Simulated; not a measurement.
# Se8Sr4Ge2S, r2SCAN: a self-consistent calculation at fixed positions

Program: an electronic-structure code (development build), plane waves with its own PAW datasets. The cell is a crystal's, with a point defect. It was generated, and needn't be a real material.

## Input

Lengths are in Å, energies in eV and positions fractional. Keys for the starting density, mixing and convergence are left out.

```yaml
crystal:
  lattice:
    - [-10.270659, 0.120931, 0.14965]
    - [0.008067, -5.197942, 3.649428]
    - [-0.11591, 5.2463, 3.718222]
  atoms:
    - { symbol: Se, position: [0.43547, 0.140558, 0.581859] }
    - { symbol: Se, position: [0.560382, 0.570116, 0.121531] }
    - { symbol: Se, position: [0.060444, 0.148271, 0.567667] }
    - { symbol: Se, position: [0.949864, 0.578518, 0.130448] }
    - { symbol: Sr, position: [0.7476, 0.339826, 0.728509] }
    - { symbol: Sr, position: [0.246179, 0.72877, 0.363091] }
    - { symbol: Se, position: [0.749002, 0.832713, 0.715837] }
    - { symbol: Se, position: [0.245512, 0.694394, 0.831767] }
    - { symbol: Ge, position: [0.74416, 0.757402, 0.296857] }
    - { symbol: Ge, position: [0.255717, 0.317723, 0.768437] }
    - { symbol: Se, position: [0.760773, 0.114983, 0.26573] }
    - { symbol: Se, position: [0.253933, 0.25243, 0.119366] }
    - { symbol: Sr, position: [0.005446, 0.990941, 0.998698] }
    - { symbol: Sr, position: [0.501259, 0.998862, 0.994544] }
    - { symbol: S, position: [0.560002, 0.552361, 0.478237] }
kpoints:
  mp_grid: { grid: [2, 3, 3], shift: [0.5, 0.0, 0.5] }
magnetization:
  spin_polarized: false
scf:
  occupations: { method: fermi_dirac }
  lower_state_search: "off"
hamiltonian:
  pseudopotentials: { kind: paw }
  xc: r2scan
basis:
  ecutwfc: 500
```

## Result

- Free energy: -67574.7912 eV per cell, -4504.9861 eV per atom (its zero depends on the PAW datasets)
- Energy extrapolated to zero smearing: -67574.7478 eV per cell
- Valence electrons: 202
- k-points at the start of the run: 9
- Spin: not polarised

Electrons near each atom are the smooth valence density's integral over a sphere (radii in Å: Se 1.40, Sr 1.40, Ge 1.40, S 1.32). The spheres may overlap, only waves up to 11 Å⁻¹ are summed, and the values aren't ionic charges.

| Atom | Electrons |
|---|---|
| Se 1 | 15.15 |
| Se 2 | 15.14 |
| Se 3 | 15.04 |
| Se 4 | 15.05 |
| Sr 5 | 8.03 |
| Sr 6 | 8.00 |
| Se 7 | 15.06 |
| Se 8 | 15.19 |
| Ge 9 | 13.04 |
| Ge 10 | 13.20 |
| Se 11 | 15.19 |
| Se 12 | 15.18 |
| Sr 13 | 8.04 |
| Sr 14 | 8.03 |
| S 15 | 5.27 |

Long-wave Fourier components of the smooth valence density, as its integral over the cell times exp(-iG·r), in electrons:

| h k l | d, Å | Re | Im |
|---|---|---|---|
| 1 0 0 | 10.265 | -4.51 | 0.45 |
| 0 0 1 | 6.054 | 9.98 | -2.97 |
| 0 1 0 | 5.983 | 6.14 | -3.44 |
| 1 0 1 | 5.302 | 28.7 | -10.4 |
| 0 1 -1 | 5.221 | -29.3 | 3.18 |
| 1 1 0 | 5.192 | -22.2 | 7.68 |
| 1 -1 0 | 5.146 | 30.7 | 8.59 |
| 2 0 0 | 5.133 | -34.9 | -3.39 |
| 1 0 -1 | 5.132 | -22.0 | -6.08 |
| 1 -1 1 | 4.698 | -5.33 | -3.86 |
| 1 1 -1 | 4.610 | 1.05 | 5.99 |
| 2 0 1 | 3.989 | 1.46 | -8.50 |
| 2 1 0 | 3.915 | 5.17 | -2.88 |
| 2 -1 0 | 3.876 | -5.25 | 12.7 |

This state isn't known to be the ground state.
